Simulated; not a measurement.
# TaGa3, r2SCAN: a self-consistent calculation at fixed positions

Program: an electronic-structure code (development build), plane waves with its own PAW datasets. The cell is a slab in vacuum. It was generated, and needn't be a real material.

## Input

Lengths are in Å, energies in eV and positions fractional. Keys for the starting density, mixing and convergence are left out.

```yaml
crystal:
  lattice:
    - [3.658378, 0.0, 0.0]
    - [-0.013445, -3.719161, 0.0]
    - [0.0, 0.0, 19.13986537]
  atoms:
    - { symbol: Ta, position: [0.052594, 0.079202, 0.44715234] }
    - { symbol: Ga, position: [0.600175, 0.060896, 0.55590074] }
    - { symbol: Ga, position: [0.095185, 0.582143, 0.54155157] }
    - { symbol: Ga, position: [0.683743, 0.555515, 0.44409926] }
kpoints:
  mp_grid: { grid: [5, 5, 1], shift: [0.5, 0.5, 0.0] }
magnetization:
  spin_polarized: false
scf:
  occupations: { method: fermi_dirac }
  lower_state_search: "off"
hamiltonian:
  pseudopotentials: { kind: paw }
  xc: r2scan
efield:
  axis: 3
  dipole_correction: true
  amplitude: -0.249
basis:
  ecutwfc: 500
```

## Result

- Free energy: -21311.3493 eV per cell, -5327.8373 eV per atom (its zero depends on the PAW datasets)
- Energy extrapolated to zero smearing: -21311.3211 eV per cell
- Valence electrons: 52
- k-points at the start of the run: 13
- Spin: not polarised

Electrons near each atom are the smooth valence density's integral over a sphere (radii in Å: Ta 1.40, Ga 1.40). The spheres may overlap, only waves up to 11 Å⁻¹ are summed, and the values aren't ionic charges.

| Atom | Electrons |
|---|---|
| Ta 1 | 11.46 |
| Ga 2 | 12.18 |
| Ga 3 | 12.43 |
| Ga 4 | 12.79 |

Long-wave Fourier components of the smooth valence density, as its integral over the cell times exp(-iG·r), in electrons:

| h k l | d, Å | Re | Im |
|---|---|---|---|
| 0 0 1 | 19.140 | -48.6 | -0.80 |
| 0 0 2 | 9.570 | 39.2 | 1.19 |
| 0 0 3 | 6.380 | -26.0 | -0.94 |
| 0 0 4 | 4.785 | 11.6 | 0.04 |
| 0 0 5 | 3.828 | 1.68 | 1.30 |
| 0 1 0 | 3.719 | -1.84 | 0.82 |
| 1 0 0 | 3.658 | 3.65 | 6.95 |
| 0 1 1 | 3.651 | 1.88 | 1.08 |
| 0 1 -1 | 3.651 | 1.95 | -2.84 |
| 1 0 1 | 3.593 | -1.85 | -7.93 |
| 1 0 -1 | 3.593 | -5.47 | -4.67 |
| 0 1 2 | 3.467 | -1.99 | -2.48 |
| 0 1 -2 | 3.467 | -2.21 | 4.54 |
| 1 0 2 | 3.417 | 0.29 | 7.35 |

This state isn't known to be the ground state.
